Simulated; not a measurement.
# Al2W2O8, PBE: a self-consistent calculation at fixed positions

Program: an electronic-structure code (development build), plane waves with its own PAW datasets. The cell is a slab in vacuum. It was generated, and needn't be a real material.

## Input

Lengths are in Å, energies in eV and positions fractional. Keys for the starting density, mixing and convergence are left out.

```yaml
crystal:
  lattice:
    - [5.424792, 0.0, 0.0]
    - [2.248209, 4.79307, 0.0]
    - [0.0, 0.0, 18.38439062]
  atoms:
    - { symbol: Al, position: [0.26332, 0.271495, 0.60084884] }
    - { symbol: Al, position: [0.746224, 0.756483, 0.59065011] }
    - { symbol: W, position: [0.768541, 0.242008, 0.47565923] }
    - { symbol: W, position: [0.226586, 0.790628, 0.47657862] }
    - { symbol: O, position: [0.41545, 0.890573, 0.39915116] }
    - { symbol: O, position: [0.102725, 0.611187, 0.54775425] }
    - { symbol: O, position: [0.605506, 0.113739, 0.54161447] }
    - { symbol: O, position: [0.912232, 0.38704, 0.39925172] }
    - { symbol: O, position: [0.121578, 0.120801, 0.52626789] }
    - { symbol: O, position: [0.884265, 0.875298, 0.42015268] }
    - { symbol: O, position: [0.413172, 0.396622, 0.42536087] }
    - { symbol: O, position: [0.592333, 0.590862, 0.51825773] }
kpoints:
  mp_grid: { grid: [4, 4, 1], shift: [0.5, 0.5, 0.0] }
magnetization:
  spin_polarized: false
scf:
  occupations: { method: fermi_dirac }
hamiltonian:
  pseudopotentials: { kind: paw }
  xc: pbe
basis:
  ecutwfc: 420
```

## Result

- Free energy: -26378.8386 eV per cell, -2198.2366 eV per atom (its zero depends on the PAW datasets)
- Energy extrapolated to zero smearing: -26378.7325 eV per cell
- Valence electrons: 82
- k-points at the start of the run: 8
- Spin: not polarised

Electrons near each atom are the smooth valence density's integral over a sphere (radii in Å: Al 1.40, W 1.40, O 0.95). The spheres may overlap, only waves up to 11 Å⁻¹ are summed, and the values aren't ionic charges.

| Atom | Electrons |
|---|---|
| Al 1 | 2.52 |
| Al 2 | 2.50 |
| W 3 | 13.77 |
| W 4 | 13.43 |
| O 5 | 5.42 |
| O 6 | 5.86 |
| O 7 | 5.91 |
| O 8 | 5.45 |
| O 9 | 5.93 |
| O 10 | 5.57 |
| O 11 | 5.58 |
| O 12 | 5.92 |

Long-wave Fourier components of the smooth valence density, as its integral over the cell times exp(-iG·r), in electrons:

| h k l | d, Å | Re | Im |
|---|---|---|---|
| 0 0 1 | 18.384 | -75.0 | -8.75 |
| 0 0 2 | 9.192 | 57.1 | 14.6 |
| 0 0 3 | 6.128 | -35.0 | -15.2 |
| 1 0 0 | 4.911 | 1.38 | 0.22 |
| 0 1 0 | 4.793 | 1.91 | -0.74 |
| 1 0 1 | 4.745 | -0.28 | -0.19 |
| 1 0 -1 | 4.745 | -2.30 | -0.15 |
| 0 1 1 | 4.638 | -1.47 | 0.30 |
| 0 1 -1 | 4.638 | -2.25 | 1.25 |
| 0 0 4 | 4.596 | 15.7 | 10.3 |
| 1 1 0 | 4.522 | 16.1 | -1.04 |
| 1 1 1 | 4.391 | -19.7 | -3.11 |
| 1 1 -1 | 4.391 | -13.7 | 4.25 |
| 1 0 2 | 4.332 | -0.64 | 0.02 |

This state isn't known to be the ground state.
